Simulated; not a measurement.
# Mn3ZnN, PBE with spin-orbit coupling: a self-consistent calculation at fixed positions

Program: an electronic-structure code (development build), plane waves with its own PAW datasets. The cell is strained, with displaced atoms. It was generated, and needn't be a real material.

## Input

Lengths are in Å, energies in eV and positions fractional. Keys for the starting density, mixing and convergence are left out.

```yaml
crystal:
  lattice:
    - [3.826929, 0.078065, -0.138703]
    - [0.078065, 4.024001, -0.070025]
    - [-0.138703, -0.070025, 3.80203]
  atoms:
    - { symbol: Mn, position: [0.984279, 0.494213, 0.505262], spin: 4.5, spin_axis: [0.99914, 0.02038, -0.03621] }
    - { symbol: Mn, position: [0.505849, 0.968524, 0.464046], spin: 4.5, spin_axis: [0.99914, 0.02038, -0.03621] }
    - { symbol: Mn, position: [0.523124, 0.486684, 0.992246], spin: 4.5, spin_axis: [0.99914, 0.02038, -0.03621] }
    - { symbol: Zn, position: [0.002617, 0.023874, 0.026947] }
    - { symbol: "N", position: [0.522809, 0.50111, 0.498703] }
kpoints:
  mp_grid: { grid: [5, 5, 5], shift: [0.5, 0.5, 0.0] }
magnetization:
  noncollinear: true
  spin_orbit: true
scf:
  occupations: { method: gaussian, width: 0.0537 }
hamiltonian:
  pseudopotentials: { kind: paw_fr }
  xc: pbe
basis:
  ecutwfc: 420
```

## Result

- Free energy: -15400.6683 eV per cell, -3080.1337 eV per atom (its zero depends on the PAW datasets)
- Energy extrapolated to zero smearing: -15400.6663 eV per cell
- Valence electrons: 62
- k-points at the start of the run: 125
- Spin: spinor wavefunctions
- Total spin moment of the cell: about (0.0, 0.0, -0.2) μB

Electrons near each atom are the smooth valence density's integral over a sphere (radii in Å: Mn 1.40, Zn 1.40, N 1.02). The spheres may overlap, only waves up to 11 Å⁻¹ are summed, and the values aren't ionic charges. The spin moments are the program's own, under a smooth weight round each atom that overlaps its neighbours', so an atom can show some of a neighbour's spin and they needn't add up to the total.

| Atom | Electrons | Spin moment (x, y, z), μB |
|---|---|---|
| Mn 1 | 15.19 | 1.07, -0.66, 1.86 |
| Mn 2 | 14.86 | 0.50, -0.96, -2.24 |
| Mn 3 | 15.12 | -1.56, 1.60, 0.18 |
| Zn 4 | 11.51 | 0.00, -0.01, -0.01 |
| N 5 | 5.29 | 0.00, 0.02, 0.07 |

Long-wave Fourier components of the smooth valence density, as its integral over the cell times exp(-iG·r), in electrons:

| h k l | d, Å | Re | Im |
|---|---|---|---|
| 0 1 0 | 4.020 | -6.61 | -0.48 |
| 1 0 0 | 3.817 | -6.02 | 3.73 |
| 0 0 1 | 3.793 | -5.95 | -3.32 |
| 1 1 0 | 2.822 | 1.36 | -5.47 |
| 0 1 -1 | 2.806 | 1.28 | 0.72 |
| 1 0 -1 | 2.792 | 1.09 | -1.23 |
| 1 -1 0 | 2.717 | 1.21 | 0.08 |
| 0 1 1 | 2.713 | 1.83 | -7.80 |
| 1 0 1 | 2.599 | 0.96 | 0.21 |
| 1 1 -1 | 2.352 | 30.5 | 0.40 |
| 1 -1 -1 | 2.239 | 27.9 | -2.76 |
| 1 1 1 | 2.185 | 27.8 | 1.92 |
| 1 -1 1 | 2.180 | 28.6 | -1.21 |
| 0 2 0 | 2.010 | 30.1 | 2.82 |

This state isn't known to be the ground state.
